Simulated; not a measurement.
# LuAs3, r2SCAN: a self-consistent calculation at fixed positions

Program: an electronic-structure code (development build), plane waves with its own PAW datasets. The cell is a known structure type with other elements put in, at an estimated volume, with no exact symmetry. It was generated, and needn't be a real material.

## Input

Lengths are in Å, energies in eV and positions fractional. Keys for the starting density, mixing and convergence are left out.

```yaml
crystal:
  lattice:
    - [4.3250701, 0.00965087, -0.01359359]
    - [0.00965087, 4.30064342, -0.00586062]
    - [-0.01359359, -0.00586062, 4.3158549]
  atoms:
    - { symbol: Lu, position: [0.008441, 0.980366, 0.97241] }
    - { symbol: As, position: [0.00429, 0.491711, 0.497137] }
    - { symbol: As, position: [0.516651, 0.036732, 0.522508] }
    - { symbol: As, position: [0.502517, 0.50743, 0.98033] }
kpoints:
  mp_grid: { grid: [4, 4, 4], shift: [0.0, 0.0, 0.5] }
magnetization:
  spin_polarized: false
scf:
  occupations: { method: cold, width: 0.0221 }
  lower_state_search: "off"
hamiltonian:
  pseudopotentials: { kind: paw }
  xc: r2scan
basis:
  ecutwfc: 500
```

## Result

- Free energy: -29338.8427 eV per cell, -7334.7107 eV per atom (its zero depends on the PAW datasets)
- Energy extrapolated to zero smearing: -29338.8426 eV per cell
- Valence electrons: 70
- k-points at the start of the run: 32
- Spin: not polarised

Electrons near each atom are the smooth valence density's integral over a sphere (radii in Å: Lu 1.40, As 1.40). The spheres may overlap, only waves up to 11 Å⁻¹ are summed, and the values aren't ionic charges.

| Atom | Electrons |
|---|---|
| Lu 1 | 22.84 |
| As 2 | 13.97 |
| As 3 | 13.98 |
| As 4 | 14.00 |

Long-wave Fourier components of the smooth valence density, as its integral over the cell times exp(-iG·r), in electrons:

| h k l | d, Å | Re | Im |
|---|---|---|---|
| 1 0 0 | 4.325 | 8.19 | 0.06 |
| 0 0 1 | 4.316 | 7.92 | 6.50 |
| 0 1 0 | 4.301 | 7.68 | -0.30 |
| 1 0 -1 | 3.065 | 6.75 | -1.69 |
| 1 1 0 | 3.056 | 7.59 | 3.69 |
| 0 1 -1 | 3.050 | 7.24 | 2.09 |
| 1 0 1 | 3.045 | 6.69 | -1.35 |
| 1 -1 0 | 3.043 | 6.91 | -3.19 |
| 0 1 1 | 3.042 | 6.98 | 8.72 |
| 1 1 -1 | 2.502 | 41.2 | -4.81 |
| 1 -1 -1 | 2.490 | 40.1 | -4.57 |
| 1 1 1 | 2.487 | 39.9 | 0.59 |
| 1 -1 1 | 2.484 | 41.2 | 0.62 |
| 2 0 0 | 2.163 | 36.4 | -3.69 |

This state isn't known to be the ground state.
